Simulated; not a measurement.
# Os2Tm4Al4, PBE: a self-consistent calculation at fixed positions

Program: an electronic-structure code (development build), plane waves with its own PAW datasets. The cell is a known structure type with other elements put in, then strained and with its atoms displaced. It was generated, and needn't be a real material.

## Input

Lengths are in Å, energies in eV and positions fractional. Keys for the starting density, mixing and convergence are left out.

```yaml
crystal:
  lattice:
    - [3.866962, 0.013205, -0.012323]
    - [-1.922045, 3.284062, -0.018488]
    - [-0.041466, -0.095775, 13.051406]
  atoms:
    - { symbol: Os, position: [0.003754, 0.977472, 0.253835] }
    - { symbol: Os, position: [0.010481, 0.025708, 0.731006] }
    - { symbol: Tm, position: [0.387687, 0.701247, 0.621898] }
    - { symbol: Tm, position: [0.661353, 0.382269, 0.125233] }
    - { symbol: Tm, position: [0.316253, 0.70166, 0.891419] }
    - { symbol: Tm, position: [0.703695, 0.388985, 0.393049] }
    - { symbol: Al, position: [0.960693, 0.975093, 0.999659] }
    - { symbol: Al, position: [0.017637, 0.055614, 0.486489] }
    - { symbol: Al, position: [0.304283, 0.644007, 0.24595] }
    - { symbol: Al, position: [0.675967, 0.30696, 0.736882] }
kpoints:
  mp_grid: { grid: [5, 6, 2], shift: [0.5, 0.0, 0.5] }
magnetization:
  spin_polarized: false
scf:
  occupations: { method: fermi_dirac }
  lower_state_search: "off"
hamiltonian:
  pseudopotentials: { kind: paw }
  xc: pbe
basis:
  ecutwfc: 420
```

## Result

- Free energy: -76556.1201 eV per cell, -7655.6120 eV per atom (its zero depends on the PAW datasets)
- Energy extrapolated to zero smearing: -76555.4988 eV per cell
- Valence electrons: 136
- k-points at the start of the run: 30
- Spin: not polarised

Electrons near each atom are the smooth valence density's integral over a sphere (radii in Å: Os 1.40, Tm 1.40, Al 1.40). The spheres may overlap, only waves up to 11 Å⁻¹ are summed, and the values aren't ionic charges.

| Atom | Electrons |
|---|---|
| Os 1 | 15.61 |
| Os 2 | 15.66 |
| Tm 3 | 21.55 |
| Tm 4 | 21.41 |
| Tm 5 | 21.20 |
| Tm 6 | 21.40 |
| Al 7 | 2.41 |
| Al 8 | 2.45 |
| Al 9 | 3.73 |
| Al 10 | 3.81 |

Long-wave Fourier components of the smooth valence density, as its integral over the cell times exp(-iG·r), in electrons:

| h k l | d, Å | Re | Im |
|---|---|---|---|
| 0 0 1 | 13.050 | -2.84 | -0.50 |
| 0 0 2 | 6.525 | -18.1 | -3.75 |
| 0 0 3 | 4.350 | 4.12 | 0.95 |
| 1 0 0 | 3.344 | -12.0 | 3.26 |
| 1 -1 0 | 3.324 | -8.12 | -5.71 |
| 0 1 0 | 3.290 | -14.5 | 9.42 |
| 0 0 4 | 3.263 | -41.3 | 17.1 |
| 1 0 -1 | 3.249 | -35.7 | -2.15 |
| 1 0 1 | 3.229 | 35.6 | -10.2 |
| 1 -1 1 | 3.223 | -43.0 | -8.49 |
| 1 -1 -1 | 3.220 | 36.3 | 3.91 |
| 0 1 -1 | 3.202 | 30.5 | -8.06 |
| 0 1 1 | 3.179 | -31.0 | 11.8 |
| 1 0 -2 | 2.992 | -21.9 | -7.20 |

This state isn't known to be the ground state.
